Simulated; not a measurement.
# Li4O4Pb4, r2SCAN: a self-consistent calculation at fixed positions

Program: an electronic-structure code (development build), plane waves with its own PAW datasets. The cell is a known structure type with other elements put in, then strained and with its atoms displaced. It was generated, and needn't be a real material.

## Input

Lengths are in Å, energies in eV and positions fractional. Keys for the starting density, mixing and convergence are left out.

```yaml
crystal:
  lattice:
    - [6.017248, -0.071797, 0.075116]
    - [-0.038456, 3.208346, 0.044296]
    - [0.101648, 0.11191, 8.16723]
  atoms:
    - { symbol: Li, position: [0.096107, 0.260461, 0.497272] }
    - { symbol: Li, position: [0.396997, 0.748621, 0.00202] }
    - { symbol: Li, position: [0.605788, 0.267084, 0.01066] }
    - { symbol: Li, position: [0.891476, 0.760782, 0.498972] }
    - { symbol: O, position: [0.322566, 0.25163, 0.953213] }
    - { symbol: O, position: [0.1863, 0.74254, 0.448652] }
    - { symbol: O, position: [0.805849, 0.256907, 0.543473] }
    - { symbol: O, position: [0.700445, 0.758932, 0.042461] }
    - { symbol: Pb, position: [0.992069, 0.270357, 0.170986] }
    - { symbol: Pb, position: [0.507346, 0.729363, 0.670198] }
    - { symbol: Pb, position: [0.497319, 0.221542, 0.311876] }
    - { symbol: Pb, position: [0.002873, 0.748973, 0.819796] }
kpoints:
  mp_grid: { grid: [3, 6, 3], shift: [0.0, 0.5, 0.5] }
magnetization:
  spin_polarized: false
scf:
  occupations: { method: gaussian, width: 0.0133 }
  lower_state_search: "off"
hamiltonian:
  pseudopotentials: { kind: paw }
  xc: r2scan
basis:
  ecutwfc: 500
```

## Result

- Free energy: -50777.4289 eV per cell, -4231.4524 eV per atom (its zero depends on the PAW datasets)
- Energy extrapolated to zero smearing: -50777.4287 eV per cell
- Valence electrons: 92
- k-points at the start of the run: 27
- Spin: not polarised

Electrons near each atom are the smooth valence density's integral over a sphere (radii in Å: Li 1.40, O 0.95, Pb 1.40). The spheres may overlap, only waves up to 11 Å⁻¹ are summed, and the values aren't ionic charges.

| Atom | Electrons |
|---|---|
| Li 1 | 5.23 |
| Li 2 | 5.11 |
| Li 3 | 5.34 |
| Li 4 | 5.21 |
| O 5 | 5.70 |
| O 6 | 5.69 |
| O 7 | 5.72 |
| O 8 | 5.71 |
| Pb 9 | 12.01 |
| Pb 10 | 11.99 |
| Pb 11 | 12.01 |
| Pb 12 | 12.00 |

Long-wave Fourier components of the smooth valence density, as its integral over the cell times exp(-iG·r), in electrons:

| h k l | d, Å | Re | Im |
|---|---|---|---|
| 0 0 1 | 8.163 | 0.57 | -0.69 |
| 1 0 0 | 6.014 | -0.04 | 1.29 |
| 1 0 1 | 4.902 | 3.22 | 0.51 |
| 1 0 -1 | 4.784 | 3.24 | -0.45 |
| 0 0 2 | 4.082 | 2.97 | -1.59 |
| 1 0 2 | 3.418 | 11.5 | 1.35 |
| 1 0 -2 | 3.338 | -10.4 | -0.22 |
| 0 1 0 | 3.207 | -1.12 | 0.10 |
| 0 1 1 | 3.014 | -21.6 | -2.36 |
| 2 0 0 | 3.007 | 18.9 | 0.72 |
| 0 1 -1 | 2.957 | 20.8 | 0.28 |
| 1 -1 0 | 2.859 | -1.46 | -0.47 |
| 2 0 1 | 2.845 | -1.69 | 1.49 |
| 1 1 0 | 2.801 | -1.16 | 0.91 |

This state isn't known to be the ground state.
